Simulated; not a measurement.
# MnNiSi, PBE: a self-consistent calculation at fixed positions

Program: an electronic-structure code (development build), plane waves with its own PAW datasets. The cell is a known structure type with other elements put in, then strained and with its atoms displaced. It was generated, and needn't be a real material.

## Input

Lengths are in Å, energies in eV and positions fractional. Keys for the starting density, mixing and convergence are left out.

```yaml
crystal:
  lattice:
    - [0.010397, 2.800362, 2.791546]
    - [2.795214, 0.002998, 2.798946]
    - [2.804895, 2.817443, -0.006684]
  atoms:
    - { symbol: Mn, position: [0.012527, 0.008092, 0.043662] }
    - { symbol: Ni, position: [0.245731, 0.241554, 0.272015] }
    - { symbol: Si, position: [0.453476, 0.505828, 0.509768] }
kpoints:
  mp_grid: { grid: [6, 6, 6], shift: [0.5, 0.5, 0.5] }
magnetization:
  spin_polarized: true
  magnetic_field: 2.47
scf:
  occupations: { method: gaussian, width: 0.1783 }
hamiltonian:
  pseudopotentials: { kind: paw }
  xc: pbe
basis:
  ecutwfc: 420
```

## Result

- Free energy: -10374.7599 eV per cell, -3458.2533 eV per atom (its zero depends on the PAW datasets)
- Energy extrapolated to zero smearing: -10374.7487 eV per cell
- Valence electrons: 37
- k-points at the start of the run: 108
- Spin: collinear
- Total spin moment of the cell: about 3.0 μB

Electrons near each atom are the smooth valence density's integral over a sphere (radii in Å: Mn 1.40, Ni 1.38, Si 1.40). The spheres may overlap, only waves up to 11 Å⁻¹ are summed, and the values aren't ionic charges. The spin moments are the program's own, from other spheres that don't overlap.

| Atom | Electrons | Spin moment, μB |
|---|---|---|
| Mn 1 | 14.48 | 2.92 |
| Ni 2 | 18.11 | 0.20 |
| Si 3 | 3.46 | -0.11 |

Long-wave Fourier components of the smooth valence density, as its integral over the cell times exp(-iG·r), in electrons:

| h k l | d, Å | Re | Im |
|---|---|---|---|
| 0 0 1 | 3.246 | 7.20 | -16.9 |
| 1 1 1 | 3.236 | 9.50 | 9.51 |
| 0 1 0 | 3.231 | 10.3 | -14.6 |
| 1 0 0 | 3.220 | 9.92 | -15.3 |
| 1 0 1 | 2.807 | -2.97 | -1.78 |
| 1 1 0 | 2.799 | -2.48 | -2.13 |
| 0 1 1 | 2.795 | -2.89 | -2.14 |
| 1 1 2 | 1.988 | 15.9 | -6.68 |
| 0 1 -1 | 1.987 | 17.4 | 3.62 |
| 1 2 1 | 1.978 | 16.9 | -3.30 |
| 1 0 -1 | 1.977 | 17.5 | 3.15 |
| 2 1 1 | 1.977 | 16.8 | -3.75 |
| 1 -1 0 | 1.974 | 17.7 | -0.47 |
| 1 0 2 | 1.697 | 7.42 | 4.96 |

This state isn't known to be the ground state.
